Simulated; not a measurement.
# Fe2B2O6, a composed functional: a self-consistent calculation at fixed positions

Program: an electronic-structure code (development build), plane waves with its own PAW datasets. The cell is strained, with displaced atoms. It was generated, and needn't be a real material.

## Input

Lengths are in Å, energies in eV and positions fractional. Keys for the starting density, mixing and convergence are left out.

```yaml
crystal:
  lattice:
    - [4.591394, 0.031879, -0.037024]
    - [-2.268089, 3.955016, 0.071155]
    - [-0.057057, -2.583842, 4.910137]
  atoms:
    - { symbol: Fe, position: [0.996026, 0.99812, 0.004895] }
    - { symbol: Fe, position: [0.492958, 0.013756, 0.505816] }
    - { symbol: B, position: [0.255196, 0.495849, 0.734109] }
    - { symbol: B, position: [0.737482, 0.492868, 0.238936] }
    - { symbol: O, position: [0.56524, 0.52072, 0.750384] }
    - { symbol: O, position: [0.266219, 0.830656, 0.755124] }
    - { symbol: O, position: [0.977654, 0.220238, 0.755728] }
    - { symbol: O, position: [0.457926, 0.506043, 0.257696] }
    - { symbol: O, position: [0.750462, 0.210344, 0.240503] }
    - { symbol: O, position: [0.051495, 0.789865, 0.238281] }
kpoints:
  mp_grid: { grid: [5, 5, 4], shift: [0.5, 0.5, 0.5] }
magnetization:
  spin_polarized: false
scf:
  occupations: { method: cold, width: 0.0188 }
  lower_state_search: "off"
hamiltonian:
  pseudopotentials: { kind: paw }
  xc:
    exchange: { pbe: { weight: 1.0, kappa: 0.462, mu: 0.2261 } }
    correlation: lda
basis:
  ecutwfc: 420
```

## Result

- Free energy: -12768.9851 eV per cell, -1276.8985 eV per atom (its zero depends on the PAW datasets)
- Energy extrapolated to zero smearing: -12768.9848 eV per cell
- Valence electrons: 74
- k-points at the start of the run: 50
- Spin: not polarised

Electrons near each atom are the smooth valence density's integral over a sphere (radii in Å: Fe 1.40, B 1.15, O 0.95). The spheres may overlap, only waves up to 11 Å⁻¹ are summed, and the values aren't ionic charges.

| Atom | Electrons |
|---|---|
| Fe 1 | 15.95 |
| Fe 2 | 15.80 |
| B 3 | 5.22 |
| B 4 | 5.66 |
| O 5 | 5.87 |
| O 6 | 5.79 |
| O 7 | 5.89 |
| O 8 | 5.90 |
| O 9 | 5.90 |
| O 10 | 5.84 |

Long-wave Fourier components of the smooth valence density, as its integral over the cell times exp(-iG·r), in electrons:

| h k l | d, Å | Re | Im |
|---|---|---|---|
| 0 0 1 | 4.944 | 0.79 | 0.08 |
| 1 0 0 | 3.860 | -0.41 | -0.41 |
| 1 -1 0 | 3.843 | 0.27 | -2.09 |
| 0 1 -1 | 3.810 | 0.50 | 0.23 |
| 0 1 0 | 3.539 | 17.4 | -0.74 |
| 1 0 -1 | 3.521 | 17.9 | 1.96 |
| 1 -1 1 | 3.448 | 16.9 | 1.36 |
| 1 -1 -1 | 2.740 | 26.0 | 1.15 |
| 1 0 1 | 2.718 | 27.6 | 0.28 |
| 0 1 -2 | 2.675 | 26.3 | 0.74 |
| 0 0 2 | 2.472 | -4.84 | -1.76 |
| 0 1 1 | 2.407 | 0.49 | 1.75 |
| 1 0 -2 | 2.383 | -0.20 | 0.42 |
| 1 -1 2 | 2.342 | -0.79 | -0.01 |

This state isn't known to be the ground state.
